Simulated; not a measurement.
# Si4Ru4Er2, a composed functional: a self-consistent calculation at fixed positions

Program: an electronic-structure code (development build), plane waves with its own PAW datasets. The cell is strained, with displaced atoms. It was generated, and needn't be a real material.

## Input

Lengths are in Å, energies in eV and positions fractional. Keys for the starting density, mixing and convergence are left out.

```yaml
crystal:
  lattice:
    - [-1.958067, 2.056115, 4.85537]
    - [3.929058, -0.033728, 0.01914]
    - [1.890611, 5.831971, -4.745041]
  atoms:
    - { symbol: Si, position: [0.098544, 0.407898, 0.322194] }
    - { symbol: Si, position: [0.597904, 0.387564, 0.823802] }
    - { symbol: Si, position: [0.448362, 0.63776, 0.19913] }
    - { symbol: Si, position: [0.920358, 0.607658, 0.70007] }
    - { symbol: Ru, position: [0.092895, 0.273179, 0.615414] }
    - { symbol: Ru, position: [0.629454, 0.249543, 0.130898] }
    - { symbol: Ru, position: [0.386314, 0.767485, 0.862099] }
    - { symbol: Ru, position: [0.880712, 0.770798, 0.371076] }
    - { symbol: Er, position: [0.018983, 0.001258, 0.010447] }
    - { symbol: Er, position: [0.513274, 0.98902, 0.4904] }
kpoints:
  mp_grid: { grid: [4, 5, 3], shift: [0.5, 0.0, 0.5] }
magnetization:
  spin_polarized: false
scf:
  occupations: { method: cold, width: 0.0384 }
  lower_state_search: "off"
hamiltonian:
  pseudopotentials: { kind: paw }
  xc: { exchange: { rpbe: 0.81, slater: 0.19 }, correlation: pbe }
basis:
  ecutwfc: 420
```

## Result

- Free energy: -50012.3203 eV per cell, -5001.2320 eV per atom (its zero depends on the PAW datasets)
- Energy extrapolated to zero smearing: -50012.3325 eV per cell
- Valence electrons: 124
- k-points at the start of the run: 30
- Spin: not polarised

Electrons near each atom are the smooth valence density's integral over a sphere (radii in Å: Si 1.40, Ru 1.40, Er 1.40). The spheres may overlap, only waves up to 11 Å⁻¹ are summed, and the values aren't ionic charges.

| Atom | Electrons |
|---|---|
| Si 1 | 4.32 |
| Si 2 | 4.29 |
| Si 3 | 4.36 |
| Si 4 | 4.34 |
| Ru 5 | 15.66 |
| Ru 6 | 15.68 |
| Ru 7 | 15.53 |
| Ru 8 | 15.69 |
| Er 9 | 20.12 |
| Er 10 | 20.19 |

Long-wave Fourier components of the smooth valence density, as its integral over the cell times exp(-iG·r), in electrons:

| h k l | d, Å | Re | Im |
|---|---|---|---|
| 0 0 1 | 7.231 | -1.56 | -3.01 |
| 1 0 0 | 5.061 | 1.37 | 2.45 |
| 1 0 -1 | 4.836 | -14.3 | -2.82 |
| 1 0 1 | 3.687 | 24.8 | -2.83 |
| 0 1 0 | 3.652 | 28.5 | 1.31 |
| 1 -1 -1 | 3.627 | 30.1 | -3.94 |
| 0 0 2 | 3.616 | 25.5 | 0.47 |
| 1 -1 0 | 3.485 | -3.10 | 3.50 |
| 0 1 1 | 3.450 | 0.29 | -4.30 |
| 1 0 -2 | 3.435 | 1.27 | 4.34 |
| 0 1 -1 | 3.099 | 1.87 | 2.11 |
| 1 -1 -2 | 3.044 | 0.62 | 1.71 |
| 1 -1 1 | 2.807 | -4.29 | -9.38 |
| 0 1 2 | 2.759 | -5.25 | 1.05 |

This state isn't known to be the ground state.
